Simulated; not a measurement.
# K2Se4Nb2, r2SCAN with spin-orbit coupling: a self-consistent calculation at fixed positions

Program: an electronic-structure code (development build), plane waves with its own PAW datasets. The cell is strained, with displaced atoms. It was generated, and needn't be a real material.

## Input

Lengths are in Å, energies in eV and positions fractional. Keys for the starting density, mixing and convergence are left out.

```yaml
crystal:
  lattice:
    - [3.538593, -0.0306, -0.023412]
    - [-1.795797, 3.078027, 0.010386]
    - [-0.11464, -0.007467, 17.669816]
  atoms:
    - { symbol: K, position: [0.982018, 0.017614, 0.991694] }
    - { symbol: K, position: [0.037536, 0.050034, 0.5058] }
    - { symbol: Se, position: [0.36638, 0.681252, 0.141627] }
    - { symbol: Se, position: [0.687856, 0.318328, 0.65848] }
    - { symbol: Se, position: [0.23366, 0.602845, 0.355238] }
    - { symbol: Se, position: [0.680248, 0.314105, 0.84321] }
    - { symbol: Nb, position: [0.034406, 0.995728, 0.25431], spin: 1, spin_axis: [-0.00649, -0.00042, 0.99998] }
    - { symbol: Nb, position: [0.023188, 0.022668, 0.762011], spin: 1, spin_axis: [-0.00649, -0.00042, 0.99998] }
kpoints:
  mp_grid: { grid: [6, 6, 1], shift: [0.0, 0.0, 0.5] }
magnetization:
  noncollinear: true
  spin_orbit: true
scf:
  occupations: { method: fermi_dirac }
hamiltonian:
  pseudopotentials: { kind: paw_fr }
  xc: r2scan
basis:
  ecutwfc: 500
```

## Result

- Free energy: -34107.3015 eV per cell, -4263.4127 eV per atom (its zero depends on the PAW datasets)
- Energy extrapolated to zero smearing: -34107.2943 eV per cell
- Valence electrons: 108
- k-points at the start of the run: 36
- Spin: spinor wavefunctions, with every site's spin moment under 0.01 μB

Electrons near each atom are the smooth valence density's integral over a sphere (radii in Å: K 1.40, Se 1.40, Nb 1.40). The spheres may overlap, only waves up to 11 Å⁻¹ are summed, and the values aren't ionic charges.

| Atom | Electrons |
|---|---|
| K 1 | 7.87 |
| K 2 | 7.85 |
| Se 3 | 15.04 |
| Se 4 | 15.13 |
| Se 5 | 15.17 |
| Se 6 | 15.43 |
| Nb 7 | 11.04 |
| Nb 8 | 11.38 |

Long-wave Fourier components of the smooth valence density, as its integral over the cell times exp(-iG·r), in electrons:

| h k l | d, Å | Re | Im |
|---|---|---|---|
| 0 0 1 | 17.669 | 1.00 | 2.42 |
| 0 0 2 | 8.834 | -26.5 | 2.64 |
| 0 0 3 | 5.890 | -1.11 | -5.30 |
| 0 0 4 | 4.417 | -11.2 | -3.89 |
| 0 0 5 | 3.534 | -0.01 | 2.13 |
| 1 -1 0 | 3.087 | -3.14 | 1.76 |
| 0 1 0 | 3.062 | 1.28 | -6.54 |
| 1 -1 -1 | 3.046 | -24.0 | 4.41 |
| 1 0 0 | 3.041 | 8.39 | -2.01 |
| 1 -1 1 | 3.035 | 28.2 | -0.42 |
| 0 1 -1 | 3.018 | -27.7 | -0.54 |
| 0 1 1 | 3.017 | 34.0 | 6.45 |
| 1 0 -1 | 3.003 | 26.9 | 5.30 |
| 1 0 1 | 2.991 | -37.1 | 1.27 |

This state isn't known to be the ground state.
